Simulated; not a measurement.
# PdSb2Ni2, a composed functional: a self-consistent calculation at fixed positions

Program: an electronic-structure code (development build), plane waves with its own PAW datasets. The cell is a known structure type with other elements put in, at an estimated volume. It was generated, and needn't be a real material.

## Input

Lengths are in Å, energies in eV and positions fractional. Keys for the starting density, mixing and convergence are left out.

```yaml
crystal:
  lattice:
    - [0.0, 4.192348, 0.0]
    - [4.192348, 0.0, 0.0]
    - [2.096174, 2.096174, -5.1246]
  atoms:
    - { symbol: Pd, position: [0.0, 0.0, 0.0] }
    - { symbol: Sb, position: [0.3828, 0.3828, 0.2344] }
    - { symbol: Sb, position: [0.6172, 0.6172, 0.7656] }
    - { symbol: Ni, position: [0.75, 0.25, 0.5] }
    - { symbol: Ni, position: [0.25, 0.75, 0.5] }
kpoints:
  mp_grid: { grid: [3, 3, 2], shift: [0, 0, 0] }
magnetization:
  spin_polarized: false
scf:
  occupations: { method: gaussian, width: 0.0666 }
hamiltonian:
  pseudopotentials: { kind: paw }
  xc:
    exchange: pbe
    correlation: pbe
    exx: [{ coeff: 0.398, omega: 0.999 }, { coeff: 0.045 }]
basis:
  ecutwfc: 420
```

## Result

The hybrid ran on the mesh above. Its free energy and density were then corrected to a 5×5×4 mesh, by adding the change that a PBE run showed between the two meshes.

- Free energy: -31630.8116 eV per cell, -6326.1623 eV per atom (its zero depends on the PAW datasets)
- Valence electrons: 84
- k-points at the start of the run: 8
- Spin: not polarised

Electrons near each atom are the smooth valence density's integral over a sphere (radii in Å: Pd 1.40, Sb 1.40, Ni 1.38). The spheres may overlap, only waves up to 11 Å⁻¹ are summed, and the values aren't ionic charges.

| Atom | Electrons |
|---|---|
| Pd 1 | 17.02 |
| Sb 2 | 13.48 |
| Sb 3 | 13.48 |
| Ni 4 | 17.83 |
| Ni 5 | 17.83 |

Long-wave Fourier components of the smooth valence density, as its integral over the cell times exp(-iG·r), in electrons:

| h k l | d, Å | Re | Im |
|---|---|---|---|
| 0 0 1 | 5.125 | -14.7 | 0.00 |
| 0 1 0 | 3.880 | -1.90 | 0.00 |
| 0 1 1 | 3.880 | -1.90 | 0.00 |
| 1 0 0 | 3.880 | -1.90 | 0.00 |
| 1 0 1 | 3.880 | -1.90 | 0.00 |
| 1 1 1 | 2.964 | 1.91 | 0.00 |
| 1 -1 0 | 2.964 | 1.89 | 0.00 |
| 0 1 2 | 2.648 | 19.9 | 0.00 |
| 0 1 -1 | 2.648 | 19.9 | 0.00 |
| 1 0 2 | 2.648 | 19.9 | 0.00 |
| 1 0 -1 | 2.648 | 19.9 | 0.00 |
| 1 1 0 | 2.566 | 36.9 | 0.00 |
| 1 1 2 | 2.566 | 36.9 | 0.00 |
| 1 -1 1 | 2.566 | 36.9 | 0.00 |

This state isn't known to be the ground state.
